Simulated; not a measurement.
# Cu3RuSnZn, RPBE +U with spin-orbit coupling: a self-consistent calculation at fixed positions

Program: an electronic-structure code (development build), plane waves with its own PAW datasets. The cell is a crystal's, with a point defect. It was generated, and needn't be a real material.

## Input

Lengths are in Å, energies in eV and positions fractional. Keys for the starting density, mixing and convergence are left out.

```yaml
crystal:
  lattice:
    - [0.065336, 3.415813, 3.573353]
    - [3.468238, 0.075698, 3.56299]
    - [3.496411, 3.433624, 0.047525]
  atoms:
    - { symbol: Cu, position: [0.636603, 0.630439, 0.605284] }
    - { symbol: Cu, position: [0.102672, 0.672092, 0.616037] }
    - { symbol: Cu, position: [0.6249, 0.609401, 0.126939] }
    - { symbol: Ru, position: [0.622984, 0.100963, 0.669019] }
    - { symbol: Sn, position: [0.02416, 0.036601, 0.96033] }
    - { symbol: Zn, position: [0.249528, 0.274964, 0.263458] }
kpoints:
  mp_grid: { grid: [5, 5, 5], shift: [0.5, 0.0, 0.5] }
magnetization:
  noncollinear: true
  spin_orbit: true
scf:
  occupations: { method: cold, width: 0.054 }
hamiltonian:
  pseudopotentials: { kind: paw_fr }
  xc: rpbe
  hubbard:
    projectors: all-electron-ortho-atomic
    sites: [{ species: Zn, l: d, u: 10.0, j: 0.31 }]
basis:
  ecutwfc: 420
```

## Result

- Free energy: -35136.9880 eV per cell, -5856.1647 eV per atom (its zero depends on the PAW datasets)
- Energy extrapolated to zero smearing: -35136.9879 eV per cell
- Valence electrons: 99
- k-points at the start of the run: 63
- Spin: spinor wavefunctions, with every site's spin moment under 0.01 μB

Electrons near each atom are the smooth valence density's integral over a sphere (radii in Å: Cu 1.40, Ru 1.40, Sn 1.40, Zn 1.40). The spheres may overlap, only waves up to 11 Å⁻¹ are summed, and the values aren't ionic charges.

| Atom | Electrons |
|---|---|
| Cu 1 | 18.96 |
| Cu 2 | 19.16 |
| Cu 3 | 19.06 |
| Ru 4 | 15.56 |
| Sn 5 | 12.36 |
| Zn 6 | 11.21 |

Eigenvalues of the Hubbard occupation matrices (spin and orbital together):

- Zn 6 3d: 1.00 1.00 1.00 1.00 1.00 1.00 1.00 1.00 1.00 1.00

Long-wave Fourier components of the smooth valence density, as its integral over the cell times exp(-iG·r), in electrons:

| h k l | d, Å | Re | Im |
|---|---|---|---|
| 1 1 1 | 4.067 | -8.92 | -10.5 |
| 0 0 1 | 3.994 | -10.5 | 12.5 |
| 1 0 0 | 3.964 | -7.78 | 11.2 |
| 0 1 0 | 3.948 | -13.3 | 17.5 |
| 1 1 0 | 3.544 | -0.01 | -6.70 |
| 0 1 1 | 3.449 | -1.93 | -1.85 |
| 1 0 1 | 3.386 | -4.87 | 6.28 |
| 1 2 1 | 2.484 | 17.4 | -8.05 |
| 2 1 1 | 2.468 | 8.31 | -3.06 |
| 1 0 -1 | 2.459 | 7.72 | -3.57 |
| 1 1 2 | 2.450 | 7.89 | -7.89 |
| 0 1 -1 | 2.428 | 18.5 | -14.7 |
| 1 -1 0 | 2.384 | 20.3 | -4.49 |
| 2 2 1 | 2.144 | 11.0 | -26.1 |

This state isn't known to be the ground state.
